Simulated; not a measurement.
# Pb4Cl8, a composed functional: a self-consistent calculation at fixed positions

Program: an electronic-structure code (development build), plane waves with its own PAW datasets. The cell is a slab in vacuum. It was generated, and needn't be a real material.

## Input

Lengths are in Å, energies in eV and positions fractional. Keys for the starting density, mixing and convergence are left out.

```yaml
crystal:
  lattice:
    - [7.55302, 0.0, 0.0]
    - [-0.129368, -8.950341, 0.0]
    - [0.0, 0.0, 13.200671]
  atoms:
    - { symbol: Pb, position: [0.269382, 0.096943, 0.255792] }
    - { symbol: Pb, position: [0.731586, 0.906343, 0.087272] }
    - { symbol: Pb, position: [0.237674, 0.59566, 0.09134] }
    - { symbol: Pb, position: [0.763673, 0.421764, 0.270057] }
    - { symbol: Cl, position: [0.87455, 0.086473, 0.265912] }
    - { symbol: Cl, position: [0.138289, 0.945174, 0.082724] }
    - { symbol: Cl, position: [0.650649, 0.567844, 0.087786] }
    - { symbol: Cl, position: [0.355846, 0.446453, 0.25235] }
    - { symbol: Cl, position: [0.468175, 0.838604, 0.253077] }
    - { symbol: Cl, position: [0.5321, 0.166923, 0.081441] }
    - { symbol: Cl, position: [0.030485, 0.341431, 0.090035] }
    - { symbol: Cl, position: [0.994782, 0.671705, 0.258142] }
kpoints:
  mp_grid: { grid: [3, 2, 1], shift: [0.0, 0.0, 0.0] }
magnetization:
  spin_polarized: false
scf:
  occupations: { method: fermi_dirac }
  lower_state_search: "off"
hamiltonian:
  pseudopotentials: { kind: paw }
  xc: { exchange: { slater: 0.4, rpbe: 0.6 }, correlation: lda }
total_charge: 2
basis:
  ecutwfc: 420
```

## Result

- Free energy: -56041.9536 eV per cell, -4670.1628 eV per atom (its zero depends on the PAW datasets)
- Energy extrapolated to zero smearing: -56041.7061 eV per cell
- Valence electrons: 110
- k-points at the start of the run: 4
- Spin: not polarised

Electrons near each atom are the smooth valence density's integral over a sphere (radii in Å: Pb 1.40, Cl 1.28). The spheres may overlap, only waves up to 11 Å⁻¹ are summed, and the values aren't ionic charges.

| Atom | Electrons |
|---|---|
| Pb 1 | 11.68 |
| Pb 2 | 11.66 |
| Pb 3 | 11.72 |
| Pb 4 | 11.66 |
| Cl 5 | 6.07 |
| Cl 6 | 6.07 |
| Cl 7 | 6.08 |
| Cl 8 | 6.12 |
| Cl 9 | 6.09 |
| Cl 10 | 6.06 |
| Cl 11 | 6.06 |
| Cl 12 | 6.08 |

Long-wave Fourier components of the smooth valence density, as its integral over the cell times exp(-iG·r), in electrons:

| h k l | d, Å | Re | Im |
|---|---|---|---|
| 0 0 1 | 13.201 | 42.0 | -80.8 |
| 0 1 0 | 8.950 | -0.96 | 0.51 |
| 1 0 0 | 7.552 | 0.20 | -1.24 |
| 0 1 1 | 7.408 | -1.84 | 8.34 |
| 0 1 -1 | 7.408 | 3.58 | 5.57 |
| 0 0 2 | 6.600 | -25.8 | -37.0 |
| 1 0 1 | 6.555 | -2.40 | -1.39 |
| 1 0 -1 | 6.555 | 0.77 | -0.66 |
| 1 -1 0 | 5.814 | -2.06 | -0.04 |
| 1 1 0 | 5.731 | -1.77 | -1.15 |
| 1 -1 1 | 5.320 | -4.72 | 11.5 |
| 1 -1 -1 | 5.320 | 4.46 | 8.18 |
| 0 1 2 | 5.312 | 9.47 | 8.23 |
| 0 1 -2 | 5.312 | -6.24 | 9.32 |

This state isn't known to be the ground state.
